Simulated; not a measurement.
# Nb3Ge3Yb3, PBE: a self-consistent calculation at fixed positions

Program: an electronic-structure code (development build), plane waves with its own PAW datasets. The cell is a known structure type with other elements put in, then strained and with its atoms displaced. It was generated, and needn't be a real material.

## Input

Lengths are in Å, energies in eV and positions fractional. Keys for the starting density, mixing and convergence are left out.

```yaml
crystal:
  lattice:
    - [7.114874, -0.102403, -0.111951]
    - [-3.646121, 6.225152, 0.044822]
    - [-0.067624, -0.00778, 4.27643]
  atoms:
    - { symbol: Nb, position: [0.2266, 0.99153, 0.507137] }
    - { symbol: Nb, position: [0.769826, 0.777345, 0.499286] }
    - { symbol: Nb, position: [0.992499, 0.243322, 0.479595] }
    - { symbol: Ge, position: [0.316628, 0.65794, 0.526899] }
    - { symbol: Ge, position: [0.683021, 0.340265, 0.516701] }
    - { symbol: Yb, position: [0.578694, 0.015866, 0.982295] }
    - { symbol: Yb, position: [0.421149, 0.431914, 0.987821] }
    - { symbol: Yb, position: [0.008325, 0.576865, 0.959175] }
    - { symbol: Ge, position: [0.008665, 0.001936, 0.016416] }
kpoints:
  mp_grid: { grid: [3, 3, 4], shift: [0.5, 0.5, 0.5] }
magnetization:
  spin_polarized: false
scf:
  occupations: { method: fermi_dirac }
  lower_state_search: "off"
hamiltonian:
  pseudopotentials: { kind: paw }
  xc: pbe
basis:
  ecutwfc: 420
```

## Result

- Free energy: -67929.2209 eV per cell, -7547.6912 eV per atom (its zero depends on the PAW datasets)
- Energy extrapolated to zero smearing: -67928.9904 eV per cell
- Valence electrons: 153
- k-points at the start of the run: 18
- Spin: not polarised

Electrons near each atom are the smooth valence density's integral over a sphere (radii in Å: Nb 1.40, Ge 1.40, Yb 1.40). The spheres may overlap, only waves up to 11 Å⁻¹ are summed, and the values aren't ionic charges.

| Atom | Electrons |
|---|---|
| Nb 1 | 11.33 |
| Nb 2 | 11.32 |
| Nb 3 | 11.34 |
| Ge 4 | 13.22 |
| Ge 5 | 13.19 |
| Yb 6 | 22.11 |
| Yb 7 | 22.08 |
| Yb 8 | 22.18 |
| Ge 9 | 13.28 |

Long-wave Fourier components of the smooth valence density, as its integral over the cell times exp(-iG·r), in electrons:

| h k l | d, Å | Re | Im |
|---|---|---|---|
| 1 -1 0 | 6.239 | -7.26 | 0.85 |
| 0 1 0 | 6.172 | -5.03 | -0.89 |
| 1 0 0 | 6.086 | -0.12 | -1.30 |
| 0 0 1 | 4.275 | 18.5 | 9.79 |
| 1 -2 0 | 3.607 | 2.88 | 9.77 |
| 1 -1 -1 | 3.569 | -2.94 | 7.40 |
| 2 -1 0 | 3.555 | 3.41 | -17.4 |
| 1 0 -1 | 3.547 | -6.11 | -0.36 |
| 0 1 -1 | 3.521 | 1.25 | 4.17 |
| 1 1 0 | 3.518 | 6.75 | 19.6 |
| 0 1 1 | 3.507 | -4.57 | -7.19 |
| 1 -1 1 | 3.485 | 0.74 | -7.20 |
| 1 0 1 | 3.451 | -4.06 | -3.61 |
| 2 -2 0 | 3.120 | 34.3 | 1.53 |

This state isn't known to be the ground state.
